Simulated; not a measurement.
# TiO3La, PBEsol +U: a self-consistent calculation at fixed positions

Program: an electronic-structure code (development build), plane waves with its own PAW datasets. The cell is a known structure type with other elements put in, at an estimated volume. It was generated, and needn't be a real material.

## Input

Lengths are in Å, energies in eV and positions fractional. Keys for the starting density, mixing and convergence are left out.

```yaml
crystal:
  lattice:
    - [4.08836969, 0.0, 0.0]
    - [0.0, 4.08836969, 0.0]
    - [0.0, 0.0, 4.08836969]
  atoms:
    - { symbol: Ti, position: [0.0, 0.0, 0.0], spin: 1.0 }
    - { symbol: O, position: [0.5, 0.0, 0.0] }
    - { symbol: O, position: [0.0, 0.5, 0.0] }
    - { symbol: O, position: [0.0, 0.0, 0.5] }
    - { symbol: La, position: [0.5, 0.5, 0.5] }
kpoints:
  mp_grid: { grid: [5, 5, 5], shift: [0.0, 0.0, 0.0] }
magnetization:
  spin_polarized: true
scf:
  occupations: { method: fermi_dirac }
hamiltonian:
  pseudopotentials: { kind: paw }
  xc: pbesol
  hubbard:
    projectors: all-electron-ortho-atomic
    sites: [{ species: Ti, l: d, u_eff: 3.77 }]
basis:
  ecutwfc: 420
```

## Result

- Free energy: -10322.7732 eV per cell, -2064.5546 eV per atom (its zero depends on the PAW datasets)
- Energy extrapolated to zero smearing: -10322.7571 eV per cell
- Valence electrons: 41
- k-points at the start of the run: 63 (the crystal's symmetry wasn't imposed)
- Spin: collinear
- Total spin moment of the cell: about 1.0 μB

Electrons near each atom are the smooth valence density's integral over a sphere (radii in Å: Ti 1.40, O 0.95, La 1.40). The spheres may overlap, only waves up to 11 Å⁻¹ are summed, and the values aren't ionic charges. The spin moments are the program's own, from other spheres that don't overlap.

| Atom | Electrons | Spin moment, μB |
|---|---|---|
| Ti 1 | 11.49 | 0.65 |
| O 2 | 5.66 | -0.01 |
| O 3 | 5.66 | -0.01 |
| O 4 | 5.66 | -0.01 |
| La 5 | 8.02 | 0.05 |

Eigenvalues of the Hubbard occupation matrices (spin up; spin down):

- Ti 1 3d: 0.12 0.12 0.23 0.23 0.91; 0.08 0.10 0.10 0.21 0.21

Long-wave Fourier components of the smooth valence density, as its integral over the cell times exp(-iG·r), in electrons:

| h k l | d, Å | Re | Im |
|---|---|---|---|
| 0 0 1 | 4.088 | 8.02 | 0.00 |
| 0 1 0 | 4.088 | 8.02 | 0.00 |
| 1 0 0 | 4.088 | 8.02 | 0.00 |
| 0 1 1 | 2.891 | 6.25 | 0.00 |
| 0 1 -1 | 2.891 | 6.39 | 0.00 |
| 1 0 1 | 2.891 | 6.25 | 0.00 |
| 1 0 -1 | 2.891 | 6.39 | 0.00 |
| 1 1 0 | 2.891 | 6.25 | 0.00 |
| 1 -1 0 | 2.891 | 6.39 | 0.00 |
| 1 1 1 | 2.360 | -7.81 | 0.00 |
| 1 1 -1 | 2.360 | -7.67 | 0.00 |
| 1 -1 1 | 2.360 | -7.67 | 0.00 |
| 1 -1 -1 | 2.360 | -7.67 | 0.00 |
| 0 0 2 | 2.044 | 15.8 | 0.00 |

This state isn't known to be the ground state.
